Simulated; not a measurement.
# Se7Sm4Ni2K2, r2SCAN: a self-consistent calculation at fixed positions

Program: an electronic-structure code (development build), plane waves with its own PAW datasets. The cell is a crystal's, with a point defect. It was generated, and needn't be a real material.

## Input

Lengths are in Å, energies in eV and positions fractional. Keys for the starting density, mixing and convergence are left out.

```yaml
crystal:
  lattice:
    - [4.064127, 0.085347, 3.9e-05]
    - [1.887681, -6.702376, -0.075189]
    - [-0.000133, -0.152837, -13.814413]
  atoms:
    - { symbol: Se, position: [0.272238, 0.469743, 0.377128] }
    - { symbol: Se, position: [0.7325, 0.530882, 0.893124] }
    - { symbol: Se, position: [0.737182, 0.527398, 0.607703] }
    - { symbol: Se, position: [0.265302, 0.47751, 0.113978] }
    - { symbol: Sm, position: [0.366606, 0.2712, 0.93805] }
    - { symbol: Sm, position: [0.65192, 0.733255, 0.442415] }
    - { symbol: Sm, position: [0.64064, 0.740656, 0.064692] }
    - { symbol: Sm, position: [0.357328, 0.259058, 0.569486] }
    - { symbol: Se, position: [0.558297, 0.877626, 0.25412] }
    - { symbol: Se, position: [0.99291, 0.004453, 0.993787] }
    - { symbol: Se, position: [0.977384, 0.993381, 0.498501] }
    - { symbol: Ni, position: [0.824939, 0.327554, 0.745805] }
    - { symbol: Ni, position: [0.169311, 0.681136, 0.248342] }
    - { symbol: K, position: [0.104156, 0.771032, 0.751026] }
    - { symbol: K, position: [0.87837, 0.218491, 0.250589] }
kpoints:
  mp_grid: { grid: [5, 3, 2], shift: [0.5, 0.0, 0.0] }
magnetization:
  spin_polarized: false
scf:
  occupations: { method: fermi_dirac, width: 0.1295 }
  lower_state_search: standard
hamiltonian:
  pseudopotentials: { kind: paw }
  xc: r2scan
basis:
  ecutwfc: 500
```

## Result

- Free energy: -86156.5663 eV per cell, -5743.7711 eV per atom (its zero depends on the PAW datasets)
- Energy extrapolated to zero smearing: -86155.9586 eV per cell
- Valence electrons: 230
- k-points at the start of the run: 16
- Spin: not polarised

Electrons near each atom are the smooth valence density's integral over a sphere (radii in Å: Se 1.40, Sm 1.40, Ni 1.38, K 1.40). The spheres may overlap, only waves up to 11 Å⁻¹ are summed, and the values aren't ionic charges.

| Atom | Electrons |
|---|---|
| Se 1 | 15.27 |
| Se 2 | 15.29 |
| Se 3 | 15.34 |
| Se 4 | 15.31 |
| Sm 5 | 13.76 |
| Sm 6 | 13.82 |
| Sm 7 | 13.79 |
| Sm 8 | 13.70 |
| Se 9 | 15.27 |
| Se 10 | 15.23 |
| Se 11 | 15.23 |
| Ni 12 | 17.44 |
| Ni 13 | 17.81 |
| K 14 | 7.85 |
| K 15 | 7.91 |

Long-wave Fourier components of the smooth valence density, as its integral over the cell times exp(-iG·r), in electrons:

| h k l | d, Å | Re | Im |
|---|---|---|---|
| 0 0 1 | 13.812 | 0.00 | -16.1 |
| 0 0 2 | 6.906 | 12.9 | -0.53 |
| 0 1 0 | 6.739 | -35.4 | 11.4 |
| 0 1 1 | 6.111 | 38.1 | -10.3 |
| 0 1 -1 | 6.004 | -40.2 | 9.64 |
| 0 1 2 | 4.878 | 17.7 | -6.37 |
| 0 1 -2 | 4.771 | 18.8 | -9.35 |
| 0 0 3 | 4.604 | 3.78 | 18.4 |
| 1 0 0 | 3.935 | 4.86 | 8.55 |
| 1 1 0 | 3.844 | 6.54 | -0.73 |
| 0 1 3 | 3.841 | 6.59 | 2.92 |
| 1 0 -1 | 3.790 | 33.1 | -14.6 |
| 1 0 1 | 3.779 | -34.3 | 9.18 |
| 0 1 -3 | 3.763 | -9.41 | -13.5 |

This state isn't known to be the ground state.
